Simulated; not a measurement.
# Cu2Lu2Te2, PBE: a self-consistent calculation at fixed positions

Program: an electronic-structure code (development build), plane waves with its own PAW datasets. The cell is a known structure type with other elements put in, at an estimated volume. It was generated, and needn't be a real material.

## Input

Lengths are in Å, energies in eV and positions fractional. Keys for the starting density, mixing and convergence are left out.

```yaml
crystal:
  lattice:
    - [2.076441, 3.596497, 0.0]
    - [-2.076441, 3.596497, 0.0]
    - [0.0, 0.0, 9.264836]
  atoms:
    - { symbol: Cu, position: [0.3333, 0.3334, 0.75] }
    - { symbol: Cu, position: [0.6666, 0.6667, 0.25] }
    - { symbol: Lu, position: [0.0, 0.0, 0.0] }
    - { symbol: Lu, position: [0.0, 0.0, 0.5] }
    - { symbol: Te, position: [0.3333, 0.3334, 0.25] }
    - { symbol: Te, position: [0.6666, 0.6667, 0.75] }
kpoints:
  mp_grid: { grid: [5, 5, 2], shift: [0.0, 0.0, 0.5] }
magnetization:
  spin_polarized: false
scf:
  occupations: { method: fermi_dirac }
  lower_state_search: "off"
hamiltonian:
  pseudopotentials: { kind: paw }
  xc: pbe
basis:
  ecutwfc: 420
```

## Result

- Free energy: -56676.6246 eV per cell, -9446.1041 eV per atom (its zero depends on the PAW datasets)
- Energy extrapolated to zero smearing: -56676.5586 eV per cell
- Valence electrons: 120
- k-points at the start of the run: 9
- Spin: not polarised

Electrons near each atom are the smooth valence density's integral over a sphere (radii in Å: Cu 1.40, Lu 1.40, Te 1.40). The spheres may overlap, only waves up to 11 Å⁻¹ are summed, and the values aren't ionic charges.

| Atom | Electrons |
|---|---|
| Cu 1 | 18.95 |
| Cu 2 | 18.95 |
| Lu 3 | 22.68 |
| Lu 4 | 22.68 |
| Te 5 | 14.35 |
| Te 6 | 14.35 |

Long-wave Fourier components of the smooth valence density, as its integral over the cell times exp(-iG·r), in electrons:

| h k l | d, Å | Re | Im |
|---|---|---|---|
| 0 0 2 | 4.632 | -16.8 | 0.00 |
| 0 1 0 | 3.596 | 11.0 | 0.01 |
| 1 0 0 | 3.596 | 11.0 | -0.01 |
| 1 1 0 | 3.596 | 11.0 | 0.00 |
| 0 1 1 | 3.353 | 8.71 | 0.00 |
| 0 1 -1 | 3.353 | -8.71 | 0.00 |
| 1 0 1 | 3.353 | 8.71 | 0.00 |
| 1 0 -1 | 3.353 | -8.71 | 0.00 |
| 1 1 1 | 3.353 | -8.71 | 0.00 |
| 1 1 -1 | 3.353 | 8.71 | 0.00 |
| 0 1 2 | 2.841 | 56.2 | -0.01 |
| 0 1 -2 | 2.841 | 56.2 | -0.01 |
| 1 0 2 | 2.841 | 56.2 | 0.01 |
| 1 0 -2 | 2.841 | 56.2 | 0.01 |

This state isn't known to be the ground state.
